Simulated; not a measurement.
# O2Cu3Li7, a composed functional: a self-consistent calculation at fixed positions

Program: an electronic-structure code (development build), plane waves with its own PAW datasets. The cell is a crystal's, with a point defect. It was generated, and needn't be a real material.

## Input

Lengths are in Å, energies in eV and positions fractional. Keys for the starting density, mixing and convergence are left out.

```yaml
crystal:
  lattice:
    - [0.048268, 3.660098, -0.093841]
    - [3.761784, 0.048268, 0.020642]
    - [1.84975, 2.105472, -9.963241]
  atoms:
    - { symbol: O, position: [0.085592, 0.099655, 0.808416] }
    - { symbol: O, position: [0.87233, 0.920343, 0.178744] }
    - { symbol: Cu, position: [0.343759, 0.318653, 0.363222] }
    - { symbol: Li, position: [0.632155, 0.682523, 0.637872] }
    - { symbol: Li, position: [0.608199, 0.094266, 0.806509] }
    - { symbol: Cu, position: [0.073731, 0.58743, 0.823829] }
    - { symbol: Li, position: [0.409618, 0.883242, 0.179888] }
    - { symbol: Li, position: [0.91304, 0.427593, 0.186875] }
    - { symbol: Li, position: [0.002068, 0.983685, 0.007719] }
    - { symbol: Cu, position: [0.499337, 0.479381, 0.003488] }
    - { symbol: Li, position: [0.165723, 0.194022, 0.623217] }
    - { symbol: Li, position: [0.838759, 0.822057, 0.347888] }
kpoints:
  mp_grid: { grid: [5, 5, 2], shift: [0.0, 0.5, 0.5] }
magnetization:
  spin_polarized: false
scf:
  occupations: { method: fermi_dirac }
  lower_state_search: "off"
hamiltonian:
  pseudopotentials: { kind: paw }
  xc: { exchange: rpw86, correlation: pbe }
basis:
  ecutwfc: 420
```

## Result

- Free energy: -22551.4401 eV per cell, -1879.2867 eV per atom (its zero depends on the PAW datasets)
- Energy extrapolated to zero smearing: -22551.3944 eV per cell
- Valence electrons: 90
- k-points at the start of the run: 25
- Spin: not polarised

Electrons near each atom are the smooth valence density's integral over a sphere (radii in Å: O 0.95, Cu 1.40, Li 1.40). The spheres may overlap, only waves up to 11 Å⁻¹ are summed, and the values aren't ionic charges.

| Atom | Electrons |
|---|---|
| O 1 | 5.77 |
| O 2 | 5.78 |
| Cu 3 | 18.33 |
| Li 4 | 2.71 |
| Li 5 | 4.01 |
| Cu 6 | 19.12 |
| Li 7 | 4.12 |
| Li 8 | 3.76 |
| Li 9 | 4.13 |
| Cu 10 | 18.50 |
| Li 11 | 3.22 |
| Li 12 | 3.73 |

Long-wave Fourier components of the smooth valence density, as its integral over the cell times exp(-iG·r), in electrons:

| h k l | d, Å | Re | Im |
|---|---|---|---|
| 0 0 1 | 9.916 | 19.9 | 1.38 |
| 0 0 2 | 4.958 | -6.92 | 24.4 |
| 0 1 0 | 3.703 | -23.0 | -7.32 |
| 0 1 1 | 3.687 | -22.2 | 4.27 |
| 1 0 1 | 3.628 | 2.54 | 23.1 |
| 1 0 0 | 3.563 | -1.41 | -16.2 |
| 0 0 3 | 3.305 | 5.46 | -11.0 |
| 0 1 -1 | 3.286 | -1.44 | 15.6 |
| 1 0 2 | 3.271 | -4.76 | 6.95 |
| 0 1 2 | 3.252 | -0.71 | -18.9 |
| 1 0 -1 | 3.132 | -1.90 | -11.1 |
| 1 0 3 | 2.759 | -43.1 | -2.10 |
| 0 1 -2 | 2.746 | -19.4 | 9.77 |
| 0 1 3 | 2.713 | -19.3 | -12.9 |

This state isn't known to be the ground state.
